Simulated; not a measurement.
# Br4Rb2I2Pd, HSE06: a self-consistent calculation at fixed positions

Program: an electronic-structure code (development build), plane waves with its own PAW datasets. The cell is strained, with displaced atoms. It was generated, and needn't be a real material.

## Input

Lengths are in Å, energies in eV and positions fractional. Keys for the starting density, mixing and convergence are left out.

```yaml
crystal:
  lattice:
    - [-4.083771, 4.08651, 4.391458]
    - [4.085609, -4.078389, 4.385601]
    - [4.094884, 4.089502, -4.383888]
  atoms:
    - { symbol: Br, position: [0.219967, 0.220196, 0.446521] }
    - { symbol: Br, position: [0.205933, 0.833115, 0.034289] }
    - { symbol: Br, position: [0.804072, 0.793285, 0.593199] }
    - { symbol: Br, position: [0.792285, 0.247858, 0.005221] }
    - { symbol: Rb, position: [0.234312, 0.705669, 0.511951] }
    - { symbol: Rb, position: [0.765777, 0.2133, 0.497215] }
    - { symbol: I, position: [0.381986, 0.353939, 0.027212] }
    - { symbol: I, position: [0.666487, 0.692618, 0.01646] }
    - { symbol: Pd, position: [0.99512, 0.026347, 0.983214] }
kpoints:
  mp_grid: { grid: [2, 2, 2], shift: [0, 0, 0] }
magnetization:
  spin_polarized: false
scf:
  occupations: { method: cold, width: 0.0707 }
hamiltonian:
  pseudopotentials: { kind: paw }
  xc: hse06
basis:
  ecutwfc: 420
```

## Result

The hybrid ran on the mesh above. Its free energy and density were then corrected to a 3×3×3 mesh, by adding the change that a PBE run showed between the two meshes.

- Free energy: -39698.0897 eV per cell, -4410.8989 eV per atom (its zero depends on the PAW datasets)
- Valence electrons: 98
- k-points at the start of the run: 8
- Spin: not polarised

Electrons near each atom are the smooth valence density's integral over a sphere (radii in Å: Br 1.40, Rb 1.40, I 1.40, Pd 1.40). The spheres may overlap, only waves up to 11 Å⁻¹ are summed, and the values aren't ionic charges.

| Atom | Electrons |
|---|---|
| Br 1 | 6.07 |
| Br 2 | 6.17 |
| Br 3 | 6.24 |
| Br 4 | 6.14 |
| Rb 5 | 7.45 |
| Rb 6 | 7.44 |
| I 7 | 15.04 |
| I 8 | 15.04 |
| Pd 9 | 17.45 |

Long-wave Fourier components of the smooth valence density, as its integral over the cell times exp(-iG·r), in electrons:

| h k l | d, Å | Re | Im |
|---|---|---|---|
| 1 0 0 | 5.988 | 5.17 | 3.02 |
| 0 1 0 | 5.986 | 6.78 | -1.55 |
| 1 0 -1 | 5.983 | 2.46 | -0.29 |
| 0 1 -1 | 5.977 | 7.48 | -3.84 |
| 0 0 1 | 5.791 | 31.5 | -2.03 |
| 1 -1 0 | 5.775 | 32.4 | 3.60 |
| 1 1 -1 | 4.388 | 10.6 | -6.14 |
| 1 -1 -1 | 4.090 | 34.6 | -1.40 |
| 1 -1 1 | 4.088 | 32.8 | -2.36 |
| 1 1 0 | 3.500 | 14.7 | 2.30 |
| 2 0 -1 | 3.496 | 18.3 | -0.29 |
| 1 1 -2 | 3.495 | 11.8 | -2.06 |
| 0 2 -1 | 3.492 | 8.60 | 4.34 |
| 0 1 1 | 3.381 | -0.75 | 2.23 |

This state isn't known to be the ground state.
